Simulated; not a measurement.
# Tl4F8O2Se2, a composed functional: a self-consistent calculation at fixed positions

Program: an electronic-structure code (development build), plane waves with its own PAW datasets. The cell is a known structure type with other elements put in, at an estimated volume, with no exact symmetry. It was generated, and needn't be a real material.

## Input

Lengths are in Å, energies in eV and positions fractional. Keys for the starting density, mixing and convergence are left out.

```yaml
crystal:
  lattice:
    - [6.32223306, 0.26616166, 0.07854244]
    - [2.87009933, -6.71413523, -0.17611802]
    - [-0.08412567, -0.21099577, -6.59053659]
  atoms:
    - { symbol: Tl, position: [0.568159, 0.862076, 0.748205] }
    - { symbol: Tl, position: [0.434986, 0.135421, 0.233494] }
    - { symbol: F, position: [0.120614, 0.233165, 0.940494] }
    - { symbol: F, position: [0.894635, 0.766304, 0.460925] }
    - { symbol: F, position: [0.320496, 0.782585, 0.04642] }
    - { symbol: F, position: [0.666342, 0.229302, 0.555092] }
    - { symbol: F, position: [0.865234, 0.80402, 0.050625] }
    - { symbol: F, position: [0.125343, 0.205863, 0.557154] }
    - { symbol: F, position: [0.661973, 0.220316, 0.9559] }
    - { symbol: F, position: [0.336088, 0.777358, 0.445859] }
    - { symbol: Tl, position: [0.243107, 0.518405, 0.73757] }
    - { symbol: Tl, position: [0.756598, 0.486227, 0.252389] }
    - { symbol: O, position: [0.789702, 0.437237, 0.751686] }
    - { symbol: O, position: [0.230106, 0.533171, 0.245701] }
    - { symbol: Se, position: [0.896014, 0.207389, 0.740245] }
    - { symbol: Se, position: [0.105097, 0.798688, 0.254574] }
kpoints:
  mp_grid: { grid: [3, 3, 3], shift: [0.0, 0.0, 0.0] }
magnetization:
  spin_polarized: false
scf:
  occupations: { method: methfessel_paxton, width: 0.0756 }
  lower_state_search: "off"
hamiltonian:
  pseudopotentials: { kind: paw }
  xc: { exchange: { b88: 0.25, rpw86: 0.75 }, correlation: pbe }
basis:
  ecutwfc: 420
```

## Result

- Free energy: -64713.3631 eV per cell, -4044.5852 eV per atom (its zero depends on the PAW datasets)
- Energy extrapolated to zero smearing: -64713.3631 eV per cell
- Valence electrons: 152
- k-points at the start of the run: 14
- Spin: not polarised

Electrons near each atom are the smooth valence density's integral over a sphere (radii in Å: Tl 1.40, F 0.96, O 0.95, Se 1.40). The spheres may overlap, only waves up to 11 Å⁻¹ are summed, and the values aren't ionic charges.

| Atom | Electrons |
|---|---|
| Tl 1 | 11.10 |
| Tl 2 | 11.11 |
| F 3 | 6.70 |
| F 4 | 6.67 |
| F 5 | 6.69 |
| F 6 | 6.73 |
| F 7 | 6.68 |
| F 8 | 6.69 |
| F 9 | 6.68 |
| F 10 | 6.72 |
| Tl 11 | 11.10 |
| Tl 12 | 11.09 |
| O 13 | 5.87 |
| O 14 | 5.58 |
| Se 15 | 16.58 |
| Se 16 | 15.64 |

Long-wave Fourier components of the smooth valence density, as its integral over the cell times exp(-iG·r), in electrons:

| h k l | d, Å | Re | Im |
|---|---|---|---|
| 0 1 0 | 6.819 | -0.41 | -0.98 |
| 0 0 1 | 6.580 | -0.90 | 1.03 |
| 1 0 0 | 5.913 | 11.6 | -0.54 |
| 1 1 0 | 5.549 | 12.1 | 0.15 |
| 0 1 1 | 4.888 | 29.4 | -1.48 |
| 0 1 -1 | 4.595 | -25.2 | -0.87 |
| 1 0 -1 | 4.504 | 13.9 | -0.97 |
| 1 0 1 | 4.299 | -18.1 | 1.75 |
| 1 1 1 | 4.255 | 14.7 | 0.93 |
| 1 1 -1 | 4.228 | -18.4 | 2.01 |
| 1 -1 0 | 3.842 | -23.8 | 0.01 |
| 1 2 0 | 3.550 | -22.6 | 0.58 |
| 1 -1 -1 | 3.416 | 44.9 | 1.50 |
| 0 2 0 | 3.409 | -40.3 | 2.88 |

This state isn't known to be the ground state.
